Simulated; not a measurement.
# SbAg3, a composed functional: a self-consistent calculation at fixed positions

Program: an electronic-structure code (development build), plane waves with its own PAW datasets. The cell is strained, with displaced atoms. It was generated, and needn't be a real material.

## Input

Lengths are in Å, energies in eV and positions fractional. Keys for the starting density, mixing and convergence are left out.

```yaml
crystal:
  lattice:
    - [3.015057, -0.035216, -0.007411]
    - [-0.061539, 5.2794, -0.016472]
    - [-0.011947, -0.015196, 4.83604]
  atoms:
    - { symbol: Sb, position: [0.988577, 0.004248, 0.003373] }
    - { symbol: Ag, position: [0.503887, 0.475852, 0.01185] }
    - { symbol: Ag, position: [0.986952, 0.652, 0.490037] }
    - { symbol: Ag, position: [0.501774, 0.169296, 0.498896] }
kpoints:
  mp_grid: { grid: [6, 4, 4], shift: [0.5, 0.5, 0.5] }
magnetization:
  spin_polarized: false
scf:
  occupations: { method: gaussian, width: 0.0236 }
  lower_state_search: "off"
hamiltonian:
  pseudopotentials: { kind: paw }
  xc: { exchange: r2scan, correlation: pbe }
basis:
  ecutwfc: 500
```

## Result

- Free energy: -29308.6890 eV per cell, -7327.1722 eV per atom (its zero depends on the PAW datasets)
- Energy extrapolated to zero smearing: -29308.6884 eV per cell
- Valence electrons: 72
- k-points at the start of the run: 48
- Spin: not polarised

Electrons near each atom are the smooth valence density's integral over a sphere (radii in Å: Sb 1.40, Ag 1.40). The spheres may overlap, only waves up to 11 Å⁻¹ are summed, and the values aren't ionic charges.

| Atom | Electrons |
|---|---|
| Sb 1 | 13.14 |
| Ag 2 | 18.08 |
| Ag 3 | 18.03 |
| Ag 4 | 18.07 |

Long-wave Fourier components of the smooth valence density, as its integral over the cell times exp(-iG·r), in electrons:

| h k l | d, Å | Re | Im |
|---|---|---|---|
| 0 1 0 | 5.278 | -5.52 | -3.76 |
| 0 0 1 | 4.836 | -4.19 | -2.56 |
| 0 1 -1 | 3.577 | -2.99 | -2.85 |
| 0 1 1 | 3.554 | -2.05 | -0.26 |
| 1 0 0 | 3.014 | -3.81 | 2.14 |
| 1 -1 0 | 2.644 | 7.67 | -21.0 |
| 0 2 0 | 2.639 | 8.94 | -17.4 |
| 1 1 0 | 2.592 | 6.34 | 20.3 |
| 1 0 -1 | 2.564 | -3.44 | -0.26 |
| 1 0 1 | 2.552 | -3.25 | -0.16 |
| 0 0 2 | 2.418 | 38.5 | -0.40 |
| 0 2 -1 | 2.323 | 25.6 | 21.3 |
| 1 -1 -1 | 2.321 | 27.6 | 16.8 |
| 1 -1 1 | 2.319 | 26.1 | 15.7 |

This state isn't known to be the ground state.
